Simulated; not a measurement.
# Sr2BeMgO6, r2SCAN: a self-consistent calculation at fixed positions

Program: an electronic-structure code (development build), plane waves with its own PAW datasets. The cell is a known structure type with other elements put in, at an estimated volume, with no exact symmetry. It was generated, and needn't be a real material.

## Input

Lengths are in Å, energies in eV and positions fractional. Keys for the starting density, mixing and convergence are left out.

```yaml
crystal:
  lattice:
    - [-0.02061885, 5.41371723, -0.00154354]
    - [5.35873263, -0.02097674, -0.01962315]
    - [2.68117428, 2.6968516, -3.80797818]
  atoms:
    - { symbol: Sr, position: [0.23492, 0.744386, 0.498425] }
    - { symbol: Sr, position: [0.749277, 0.239938, 0.493279] }
    - { symbol: Be, position: [0.992591, 0.001081, 0.011465] }
    - { symbol: Mg, position: [0.51407, 0.51606, 0.976392] }
    - { symbol: O, position: [0.244433, 0.237045, 0.512849] }
    - { symbol: O, position: [0.744041, 0.757467, 0.498798] }
    - { symbol: O, position: [0.203888, 0.257435, 0.016972] }
    - { symbol: O, position: [0.780991, 0.733954, 0.993015] }
    - { symbol: O, position: [0.269903, 0.784991, 0.988909] }
    - { symbol: O, position: [0.7357, 0.206, 0.013221] }
kpoints:
  mp_grid: { grid: [4, 4, 5], shift: [0.0, 0.0, 0.5] }
magnetization:
  spin_polarized: false
scf:
  occupations: { method: fermi_dirac, width: 0.0167 }
  lower_state_search: "off"
hamiltonian:
  pseudopotentials: { kind: paw }
  xc: r2scan
basis:
  ecutwfc: 500
```

## Result

- Free energy: -12544.7364 eV per cell, -1254.4736 eV per atom (its zero depends on the PAW datasets)
- Energy extrapolated to zero smearing: -12544.7307 eV per cell
- Valence electrons: 68
- k-points at the start of the run: 42
- Spin: not polarised

Electrons near each atom are the smooth valence density's integral over a sphere (radii in Å: Sr 1.40, Be 1.31, Mg 1.40, O 0.95). The spheres may overlap, only waves up to 11 Å⁻¹ are summed, and the values aren't ionic charges.

| Atom | Electrons |
|---|---|
| Sr 1 | 8.10 |
| Sr 2 | 8.12 |
| Be 3 | 3.05 |
| Mg 4 | 10.65 |
| O 5 | 5.54 |
| O 6 | 5.64 |
| O 7 | 5.60 |
| O 8 | 5.59 |
| O 9 | 5.58 |
| O 10 | 5.59 |

Long-wave Fourier components of the smooth valence density, as its integral over the cell times exp(-iG·r), in electrons:

| h k l | d, Å | Re | Im |
|---|---|---|---|
| 1 0 1 | 4.409 | -5.68 | -0.55 |
| 1 0 0 | 4.407 | -5.22 | 0.98 |
| 0 1 1 | 4.393 | -7.61 | -0.47 |
| 0 1 0 | 4.364 | -4.49 | 0.93 |
| 1 -1 0 | 3.823 | 6.51 | 1.00 |
| 0 0 1 | 3.797 | 6.81 | 0.78 |
| 1 1 1 | 3.794 | 6.65 | -2.06 |
| 2 0 1 | 2.707 | 7.72 | 0.99 |
| 1 -1 -1 | 2.700 | 6.30 | -0.82 |
| 1 1 2 | 2.691 | 6.66 | 1.95 |
| 1 -1 1 | 2.688 | 6.83 | 1.79 |
| 0 2 1 | 2.679 | 7.73 | 0.00 |
| 1 1 0 | 2.677 | 6.35 | -1.45 |
| 2 -1 0 | 2.311 | -3.68 | 0.77 |

This state isn't known to be the ground state.
